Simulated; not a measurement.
# Ga2Au, a composed functional: a self-consistent calculation at fixed positions

Program: an electronic-structure code (development build), plane waves with its own PAW datasets. The cell is a crystal's, with a point defect. It was generated, and needn't be a real material.

## Input

Lengths are in Å, energies in eV and positions fractional. Keys for the starting density, mixing and convergence are left out.

```yaml
crystal:
  lattice:
    - [6.629998, -0.045054, -0.127533]
    - [-0.022527, 3.254841, -0.051742]
    - [-0.063766, -0.051742, 3.307074]
  atoms:
    - { symbol: Ga, position: [0.296414, 0.509054, 0.479848] }
    - { symbol: Ga, position: [0.719235, 0.540309, 0.531396] }
    - { symbol: Au, position: [0.043304, 0.96646, 0.960394] }
kpoints:
  mp_grid: { grid: [3, 6, 5], shift: [0.0, 0.0, 0.0] }
magnetization:
  spin_polarized: false
scf:
  occupations: { method: fermi_dirac, width: 0.0351 }
  lower_state_search: "off"
hamiltonian:
  pseudopotentials: { kind: paw }
  xc: { exchange: r2scan, correlation: pbe }
basis:
  ecutwfc: 500
```

## Result

- Free energy: -20740.3619 eV per cell, -6913.4540 eV per atom (its zero depends on the PAW datasets)
- Energy extrapolated to zero smearing: -20740.3608 eV per cell
- Valence electrons: 45
- k-points at the start of the run: 46
- Spin: not polarised

Electrons near each atom are the smooth valence density's integral over a sphere (radii in Å: Ga 1.40, Au 1.40). The spheres may overlap, only waves up to 11 Å⁻¹ are summed, and the values aren't ionic charges.

| Atom | Electrons |
|---|---|
| Ga 1 | 11.72 |
| Ga 2 | 11.61 |
| Au 3 | 17.72 |

Long-wave Fourier components of the smooth valence density, as the integral over the cell of the density times exp(-iG·r), in electrons:

| h k l | d, Å | Re | Im |
|---|---|---|---|
| 1 0 0 | 6.626 | 10.8 | -4.32 |
| 2 0 0 | 3.313 | -5.79 | -4.93 |
| 0 0 1 | 3.304 | -6.42 | 3.79 |
| 0 1 0 | 3.253 | -6.25 | 5.53 |
| 1 0 -1 | 3.004 | 17.3 | -5.97 |
| 1 -1 0 | 2.937 | 16.1 | -4.74 |
| 1 0 1 | 2.912 | 12.9 | -0.38 |
| 1 1 0 | 2.904 | 13.9 | -1.19 |
| 2 0 -1 | 2.386 | 18.9 | -7.32 |
| 0 1 -1 | 2.356 | 24.5 | -2.20 |
| 2 -1 0 | 2.338 | 19.4 | -5.39 |
| 2 1 0 | 2.304 | 22.0 | -6.44 |
| 2 0 1 | 2.295 | 22.7 | -4.49 |
| 0 1 1 | 2.282 | 22.3 | 1.03 |

This state isn't known to be the ground state.
